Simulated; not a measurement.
# Eu4Ir8, r2SCAN: a self-consistent calculation at fixed positions

Program: an electronic-structure code (development build), plane waves with its own PAW datasets. The cell is a slab in vacuum. It was generated, and needn't be a real material.

## Input

Lengths are in Å, energies in eV and positions fractional. Keys for the starting density, mixing and convergence are left out.

```yaml
crystal:
  lattice:
    - [5.559641, 0.0, 0.0]
    - [2.959423, 4.822561, 0.0]
    - [0.0, 0.0, 20.995988]
  atoms:
    - { symbol: Eu, position: [0.187971, 0.172011, 0.130365] }
    - { symbol: Eu, position: [0.462566, 0.562457, 0.351266] }
    - { symbol: Eu, position: [0.501139, 0.516151, 0.190137] }
    - { symbol: Eu, position: [0.783399, 0.930355, 0.403072] }
    - { symbol: Ir, position: [0.677963, 0.696001, 0.043591] }
    - { symbol: Ir, position: [0.977131, 0.077706, 0.270021] }
    - { symbol: Ir, position: [0.840056, 0.86498, 0.154939] }
    - { symbol: Ir, position: [0.157991, 0.269141, 0.381059] }
    - { symbol: Ir, position: [0.671281, 0.21008, 0.040687] }
    - { symbol: Ir, position: [0.998442, 0.561632, 0.268416] }
    - { symbol: Ir, position: [0.213594, 0.698348, 0.036124] }
    - { symbol: Ir, position: [0.500141, 0.050562, 0.262497] }
kpoints:
  mp_grid: { grid: [4, 4, 1], shift: [0.5, 0.0, 0.0] }
magnetization:
  spin_polarized: false
scf:
  occupations: { method: fermi_dirac }
  lower_state_search: standard
hamiltonian:
  pseudopotentials: { kind: paw }
  xc: r2scan
basis:
  ecutwfc: 500
```

## Result

- Free energy: -130678.9144 eV per cell, -10889.9095 eV per atom (its zero depends on the PAW datasets)
- Energy extrapolated to zero smearing: -130678.5542 eV per cell
- Valence electrons: 204
- k-points at the start of the run: 8
- Spin: not polarised

Electrons near each atom are the smooth valence density's integral over a sphere (radii in Å: Eu 1.40, Ir 1.40). The spheres may overlap, only waves up to 11 Å⁻¹ are summed, and the values aren't ionic charges.

| Atom | Electrons |
|---|---|
| Eu 1 | 14.61 |
| Eu 2 | 14.73 |
| Eu 3 | 14.69 |
| Eu 4 | 14.71 |
| Ir 5 | 15.69 |
| Ir 6 | 15.85 |
| Ir 7 | 15.76 |
| Ir 8 | 15.78 |
| Ir 9 | 15.67 |
| Ir 10 | 15.88 |
| Ir 11 | 15.69 |
| Ir 12 | 15.89 |

Long-wave Fourier components of the smooth valence density, as its integral over the cell times exp(-iG·r), in electrons:

| h k l | d, Å | Re | Im |
|---|---|---|---|
| 0 0 1 | 20.996 | 34.5 | -139 |
| 0 0 2 | 10.498 | -21.7 | -8.59 |
| 0 0 3 | 6.999 | 35.3 | -25.6 |
| 0 0 4 | 5.249 | 2.34 | -25.0 |
| 1 1 0 | 4.894 | -2.40 | 17.7 |
| 0 1 0 | 4.823 | 7.12 | 3.76 |
| 1 1 1 | 4.766 | 23.2 | 8.52 |
| 1 1 -1 | 4.766 | 3.61 | -5.55 |
| 1 0 0 | 4.739 | 0.98 | 10.6 |
| 0 1 1 | 4.700 | -6.26 | 6.82 |
| 0 1 -1 | 4.700 | 0.23 | 20.3 |
| 1 0 1 | 4.622 | -5.30 | 3.55 |
| 1 0 -1 | 4.622 | -11.8 | 13.0 |
| 1 1 2 | 4.435 | 9.15 | -3.75 |

This state isn't known to be the ground state.
